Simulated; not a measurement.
# IrTlS2, a composed functional: a self-consistent calculation at fixed positions

Program: an electronic-structure code (development build), plane waves with its own PAW datasets. The cell is a known structure type with other elements put in, at an estimated volume. It was generated, and needn't be a real material.

## Input

Lengths are in Å, energies in eV and positions fractional. Keys for the starting density, mixing and convergence are left out.

```yaml
crystal:
  lattice:
    - [0.0, -1.90628128, 3.16463793]
    - [0.91252059, -1.67368773, -3.16463793]
    - [7.47864663, 0.0, 0.0]
  atoms:
    - { symbol: Ir, position: [0.5, 0.0, 0.5] }
    - { symbol: Tl, position: [0.0, 0.0, 0.0] }
    - { symbol: S, position: [0.77, 0.54, 0.69] }
    - { symbol: S, position: [0.23, 0.46, 0.31] }
kpoints:
  mp_grid: { grid: [6, 6, 3], shift: [0.0, 0.5, 0.0] }
magnetization:
  spin_polarized: false
scf:
  occupations: { method: fermi_dirac }
  lower_state_search: "off"
hamiltonian:
  pseudopotentials: { kind: paw }
  xc:
    exchange: { pbe: { weight: 1.0, kappa: 1.243, mu: 0.2627 } }
    correlation: pbesol
basis:
  ecutwfc: 420
```

## Result

- Free energy: -25408.2000 eV per cell, -6352.0500 eV per atom (its zero depends on the PAW datasets)
- Energy extrapolated to zero smearing: -25408.1861 eV per cell
- Valence electrons: 42
- k-points at the start of the run: 33
- Spin: not polarised

Electrons near each atom are the smooth valence density's integral over a sphere (radii in Å: Ir 1.40, Tl 1.40, S 1.32). The spheres may overlap, only waves up to 11 Å⁻¹ are summed, and the values aren't ionic charges.

| Atom | Electrons |
|---|---|
| Ir 1 | 15.80 |
| Tl 2 | 11.20 |
| S 3 | 5.34 |
| S 4 | 5.34 |

Long-wave Fourier components of the smooth valence density, as its integral over the cell times exp(-iG·r), in electrons:

| h k l | d, Å | Re | Im |
|---|---|---|---|
| 0 0 1 | 7.168 | -7.83 | 0.00 |
| 0 0 2 | 3.584 | 14.7 | 0.00 |
| 1 0 0 | 3.165 | -2.43 | 0.00 |
| 0 1 1 | 3.165 | -2.43 | 0.00 |
| 1 -1 0 | 3.165 | -2.43 | 0.00 |
| 1 -1 -1 | 3.067 | 12.0 | 0.00 |
| 0 1 0 | 3.067 | 12.0 | 0.00 |
| 1 0 1 | 3.067 | 12.0 | 0.00 |
| 1 0 -1 | 2.749 | 19.2 | 0.00 |
| 0 1 2 | 2.749 | 19.2 | 0.00 |
| 1 -1 1 | 2.749 | 19.2 | 0.00 |
| 1 0 2 | 2.567 | -0.42 | 0.00 |
| 1 -1 -2 | 2.567 | -0.42 | 0.00 |
| 0 1 -1 | 2.567 | -0.42 | 0.00 |

This state isn't known to be the ground state.
